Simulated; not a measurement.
# Dy2Ru6B4, a composed functional: a self-consistent calculation at fixed positions

Program: an electronic-structure code (development build), plane waves with its own PAW datasets. The cell is strained, with displaced atoms. It was generated, and needn't be a real material.

## Input

Lengths are in Å, energies in eV and positions fractional. Keys for the starting density, mixing and convergence are left out.

```yaml
crystal:
  lattice:
    - [5.445426, 0.030599, -0.021377]
    - [-2.696214, 4.661653, 0.052955]
    - [-0.02347, 0.053584, 5.965912]
  atoms:
    - { symbol: Dy, position: [0.019844, 0.007523, 0.99101] }
    - { symbol: Dy, position: [0.99847, 0.99495, 0.497499] }
    - { symbol: Ru, position: [0.476956, 0.977156, 0.259232] }
    - { symbol: Ru, position: [0.497771, 0.994913, 0.753181] }
    - { symbol: Ru, position: [0.498522, 0.510937, 0.254025] }
    - { symbol: Ru, position: [0.480212, 0.490718, 0.745881] }
    - { symbol: Ru, position: [0.009237, 0.50103, 0.230185] }
    - { symbol: Ru, position: [0.006195, 0.510157, 0.755469] }
    - { symbol: B, position: [0.354089, 0.673326, 0.991162] }
    - { symbol: B, position: [0.349615, 0.683426, 0.490791] }
    - { symbol: B, position: [0.673559, 0.326587, 0.998246] }
    - { symbol: B, position: [0.667728, 0.315171, 0.486926] }
kpoints:
  mp_grid: { grid: [4, 4, 3], shift: [0.0, 0.0, 0.0] }
magnetization:
  spin_polarized: false
scf:
  occupations: { method: fermi_dirac }
  lower_state_search: "off"
hamiltonian:
  pseudopotentials: { kind: paw }
  xc: { exchange: rpbe, correlation: lda }
basis:
  ecutwfc: 420
```

## Result

- Free energy: -57634.3361 eV per cell, -4802.8613 eV per atom (its zero depends on the PAW datasets)
- Energy extrapolated to zero smearing: -57633.6931 eV per cell
- Valence electrons: 148
- k-points at the start of the run: 26
- Spin: not polarised

Electrons near each atom are the smooth valence density's integral over a sphere (radii in Å: Dy 1.40, Ru 1.40, B 1.15). The spheres may overlap, only waves up to 11 Å⁻¹ are summed, and the values aren't ionic charges.

| Atom | Electrons |
|---|---|
| Dy 1 | 18.10 |
| Dy 2 | 18.08 |
| Ru 3 | 15.84 |
| Ru 4 | 15.73 |
| Ru 5 | 15.67 |
| Ru 6 | 15.63 |
| Ru 7 | 15.64 |
| Ru 8 | 15.59 |
| B 9 | 3.48 |
| B 10 | 3.52 |
| B 11 | 3.21 |
| B 12 | 3.15 |

Long-wave Fourier components of the smooth valence density, as its integral over the cell times exp(-iG·r), in electrons:

| h k l | d, Å | Re | Im |
|---|---|---|---|
| 0 0 1 | 5.965 | 0.96 | 0.65 |
| 1 0 0 | 4.729 | 1.86 | -6.58 |
| 1 -1 0 | 4.683 | 1.81 | 1.16 |
| 0 1 0 | 4.676 | 2.62 | 3.06 |
| 0 1 1 | 3.713 | 0.07 | -0.50 |
| 1 -1 -1 | 3.712 | -2.57 | -1.32 |
| 1 0 1 | 3.710 | 2.55 | -1.14 |
| 1 0 -1 | 3.702 | 2.90 | -2.54 |
| 1 -1 1 | 3.655 | -1.08 | -0.16 |
| 0 1 -1 | 3.648 | -3.90 | -1.89 |
| 0 0 2 | 2.982 | -26.6 | 2.26 |
| 2 -1 0 | 2.723 | 10.3 | -3.41 |
| 1 1 0 | 2.719 | 10.5 | -2.29 |
| 1 -2 0 | 2.692 | 10.4 | -0.65 |

This state isn't known to be the ground state.
